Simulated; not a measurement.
# Na2V2Cl6, RPBE: a self-consistent calculation at fixed positions

Program: an electronic-structure code (development build), plane waves with its own PAW datasets. The cell is a known structure type with other elements put in, at an estimated volume. It was generated, and needn't be a real material.

## Input

Lengths are in Å, energies in eV and positions fractional. Keys for the starting density, mixing and convergence are left out.

```yaml
crystal:
  lattice:
    - [6.62851659, 0.0, 0.0]
    - [-3.31425779, 5.74047015, 0.0]
    - [-3.31425779, 1.91349005, 6.24434256]
  atoms:
    - { symbol: Na, position: [0.1449, 0.8551, 0.4347] }
    - { symbol: Na, position: [0.8551, 0.1449, 0.5653] }
    - { symbol: V, position: [0.3407, 0.6593, 0.0221] }
    - { symbol: V, position: [0.6593, 0.3407, 0.9779] }
    - { symbol: Cl, position: [0.449, 0.9328, 0.2331] }
    - { symbol: Cl, position: [0.0672, 0.2831, 0.2331] }
    - { symbol: Cl, position: [0.7169, 0.551, 0.2331] }
    - { symbol: Cl, position: [0.551, 0.0672, 0.7669] }
    - { symbol: Cl, position: [0.9328, 0.7169, 0.7669] }
    - { symbol: Cl, position: [0.2831, 0.449, 0.7669] }
kpoints:
  mp_grid: { grid: [4, 4, 3], shift: [0.0, 0.0, 0.5] }
magnetization:
  spin_polarized: false
scf:
  occupations: { method: fermi_dirac }
  lower_state_search: "off"
hamiltonian:
  pseudopotentials: { kind: paw }
  xc: rpbe
basis:
  ecutwfc: 420
```

## Result

- Free energy: -15322.3389 eV per cell, -1532.2339 eV per atom (its zero depends on the PAW datasets)
- Energy extrapolated to zero smearing: -15322.0279 eV per cell
- Valence electrons: 86
- k-points at the start of the run: 26
- Spin: not polarised

Electrons near each atom are the smooth valence density's integral over a sphere (radii in Å: Na 1.40, V 1.40, Cl 1.28). The spheres may overlap, only waves up to 11 Å⁻¹ are summed, and the values aren't ionic charges.

| Atom | Electrons |
|---|---|
| Na 1 | 8.23 |
| Na 2 | 8.23 |
| V 3 | 11.77 |
| V 4 | 11.77 |
| Cl 5 | 6.26 |
| Cl 6 | 6.26 |
| Cl 7 | 6.26 |
| Cl 8 | 6.26 |
| Cl 9 | 6.26 |
| Cl 10 | 6.26 |

Long-wave Fourier components of the smooth valence density, as its integral over the cell times exp(-iG·r), in electrons:

| h k l | d, Å | Re | Im |
|---|---|---|---|
| 0 0 1 | 6.244 | 11.6 | 0.00 |
| 1 0 0 | 5.489 | -5.00 | 0.00 |
| 0 1 0 | 5.489 | -5.00 | 0.00 |
| 1 -1 -1 | 5.489 | -5.00 | 0.00 |
| 1 -1 0 | 4.894 | -15.7 | 0.00 |
| 0 1 1 | 4.894 | -15.7 | 0.00 |
| 1 0 -1 | 4.894 | -15.7 | 0.00 |
| 1 0 1 | 3.629 | -22.5 | 0.00 |
| 0 1 -1 | 3.629 | -22.5 | 0.00 |
| 1 -1 -2 | 3.629 | -22.5 | 0.00 |
| 1 1 0 | 3.314 | 20.0 | 0.00 |
| 1 -2 -1 | 3.314 | 20.0 | 0.00 |
| 2 -1 -1 | 3.314 | 20.0 | 0.00 |
| 1 -1 1 | 3.138 | -5.71 | 0.00 |

This state isn't known to be the ground state.
